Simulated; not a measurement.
# Pd4Sb4Se4, r2SCAN with spin-orbit coupling: a self-consistent calculation at fixed positions

Program: an electronic-structure code (development build), plane waves with its own PAW datasets. The cell is strained, with displaced atoms. It was generated, and needn't be a real material.

## Input

Lengths are in Å, energies in eV and positions fractional. Keys for the starting density, mixing and convergence are left out.

```yaml
crystal:
  lattice:
    - [6.211475, -0.038292, 0.017704]
    - [-0.038292, 6.27661, -0.015796]
    - [0.017704, -0.015796, 6.221954]
  atoms:
    - { symbol: Pd, position: [0.999136, 0.006717, 0.990069] }
    - { symbol: Pd, position: [0.505406, 0.9877, 0.504338] }
    - { symbol: Pd, position: [0.499308, 0.495881, 0.993626] }
    - { symbol: Pd, position: [0.981035, 0.497825, 0.50611] }
    - { symbol: Sb, position: [0.606437, 0.617524, 0.613453] }
    - { symbol: Sb, position: [0.894668, 0.381993, 0.11063] }
    - { symbol: Sb, position: [0.095735, 0.882456, 0.373199] }
    - { symbol: Sb, position: [0.388089, 0.12972, 0.883925] }
    - { symbol: Se, position: [0.392832, 0.381527, 0.38503] }
    - { symbol: Se, position: [0.138333, 0.634771, 0.878328] }
    - { symbol: Se, position: [0.87722, 0.120827, 0.62917] }
    - { symbol: Se, position: [0.611037, 0.880913, 0.140872] }
kpoints:
  mp_grid: { grid: [3, 3, 3], shift: [0.5, 0.5, 0.5] }
magnetization:
  noncollinear: true
  spin_orbit: true
scf:
  occupations: { method: fermi_dirac }
hamiltonian:
  pseudopotentials: { kind: paw_fr }
  xc: r2scan
basis:
  ecutwfc: 500
```

## Result

- Free energy: -75770.8057 eV per cell, -6314.2338 eV per atom (its zero depends on the PAW datasets)
- Energy extrapolated to zero smearing: -75770.7098 eV per cell
- Valence electrons: 196
- k-points at the start of the run: 14
- Spin: spinor wavefunctions, with every site's spin moment under 0.01 μB

Electrons near each atom are the smooth valence density's integral over a sphere (radii in Å: Pd 1.40, Sb 1.40, Se 1.40). The spheres may overlap, only waves up to 11 Å⁻¹ are summed, and the values aren't ionic charges.

| Atom | Electrons |
|---|---|
| Pd 1 | 17.58 |
| Pd 2 | 17.56 |
| Pd 3 | 17.58 |
| Pd 4 | 17.49 |
| Sb 5 | 13.33 |
| Sb 6 | 13.17 |
| Sb 7 | 13.14 |
| Sb 8 | 13.20 |
| Se 9 | 15.19 |
| Se 10 | 15.15 |
| Se 11 | 15.21 |
| Se 12 | 15.16 |

Long-wave Fourier components of the smooth valence density, as the integral over the cell of the density times exp(-iG·r), in electrons:

| h k l | d, Å | Re | Im |
|---|---|---|---|
| 0 1 0 | 6.276 | 0.13 | 0.12 |
| 0 0 1 | 6.222 | -0.51 | 2.00 |
| 1 0 0 | 6.211 | -1.94 | 2.08 |
| 1 -1 0 | 4.442 | 1.01 | 5.23 |
| 0 1 -1 | 4.430 | -1.46 | 1.49 |
| 1 0 1 | 4.408 | 3.15 | -1.49 |
| 0 1 1 | 4.408 | 2.25 | -0.39 |
| 1 1 0 | 4.388 | 3.94 | 3.20 |
| 1 0 -1 | 4.383 | 0.17 | -8.91 |
| 1 -1 1 | 3.628 | 15.8 | -3.40 |
| 1 -1 -1 | 3.602 | 16.7 | 3.07 |
| 1 1 1 | 3.587 | 19.1 | 8.00 |
| 1 1 -1 | 3.585 | 20.0 | -5.65 |
| 0 2 0 | 3.138 | 51.0 | 1.83 |

This state isn't known to be the ground state.
